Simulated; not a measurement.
# CuO2Ca2Br2, a composed functional: a self-consistent calculation at fixed positions

Program: an electronic-structure code (development build), plane waves with its own PAW datasets. The cell is strained, with displaced atoms. It was generated, and needn't be a real material.

## Input

Lengths are in Å, energies in eV and positions fractional. Keys for the starting density, mixing and convergence are left out.

```yaml
crystal:
  lattice:
    - [0.021363, 3.694259, -0.054355]
    - [4.01367, 0.021363, -0.140679]
    - [2.330894, 1.978894, -8.818464]
  atoms:
    - { symbol: Cu, position: [0.999367, 0.036881, 0.985631] }
    - { symbol: O, position: [0.529842, 0.98519, 0.991169] }
    - { symbol: O, position: [0.035296, 0.520383, 0.986425] }
    - { symbol: Ca, position: [0.419731, 0.38477, 0.183108] }
    - { symbol: Ca, position: [0.571143, 0.61109, 0.811767] }
    - { symbol: Br, position: [0.20109, 0.144987, 0.644749] }
    - { symbol: Br, position: [0.829617, 0.848436, 0.335105] }
kpoints:
  mp_grid: { grid: [5, 5, 2], shift: [0.0, 0.0, 0.5] }
magnetization:
  spin_polarized: false
scf:
  occupations: { method: fermi_dirac }
  lower_state_search: "off"
hamiltonian:
  pseudopotentials: { kind: paw }
  xc: { exchange: pbe, correlation: lyp }
basis:
  ecutwfc: 420
```

## Result

- Free energy: -16971.9069 eV per cell, -2424.5581 eV per atom (its zero depends on the PAW datasets)
- Energy extrapolated to zero smearing: -16971.8921 eV per cell
- Valence electrons: 65
- k-points at the start of the run: 25
- Spin: not polarised

Electrons near each atom are the smooth valence density's integral over a sphere (radii in Å: Cu 1.40, O 0.95, Ca 1.40, Br 1.40). The spheres may overlap, only waves up to 11 Å⁻¹ are summed, and the values aren't ionic charges.

| Atom | Electrons |
|---|---|
| Cu 1 | 19.45 |
| O 2 | 5.75 |
| O 3 | 5.69 |
| Ca 4 | 8.46 |
| Ca 5 | 8.56 |
| Br 6 | 6.15 |
| Br 7 | 6.16 |

Long-wave Fourier components of the smooth valence density, as its integral over the cell times exp(-iG·r), in electrons:

| h k l | d, Å | Re | Im |
|---|---|---|---|
| 0 0 1 | 8.702 | 29.9 | 2.16 |
| 0 0 2 | 4.351 | 13.5 | 3.69 |
| 0 1 1 | 3.966 | 6.32 | -1.40 |
| 0 1 0 | 3.845 | 10.3 | -2.53 |
| 1 0 1 | 3.633 | 9.75 | 0.84 |
| 1 0 0 | 3.592 | 7.08 | -0.73 |
| 0 1 2 | 3.411 | 8.76 | -1.03 |
| 0 1 -1 | 3.193 | 11.2 | -3.24 |
| 1 0 2 | 3.156 | 11.4 | 2.82 |
| 1 0 -1 | 3.076 | 9.34 | -0.57 |
| 0 0 3 | 2.901 | 17.2 | 6.17 |
| 1 1 1 | 2.728 | 20.4 | -0.11 |
| 0 1 3 | 2.724 | 26.9 | 2.42 |
| 1 -1 0 | 2.702 | 19.6 | 4.45 |

This state isn't known to be the ground state.
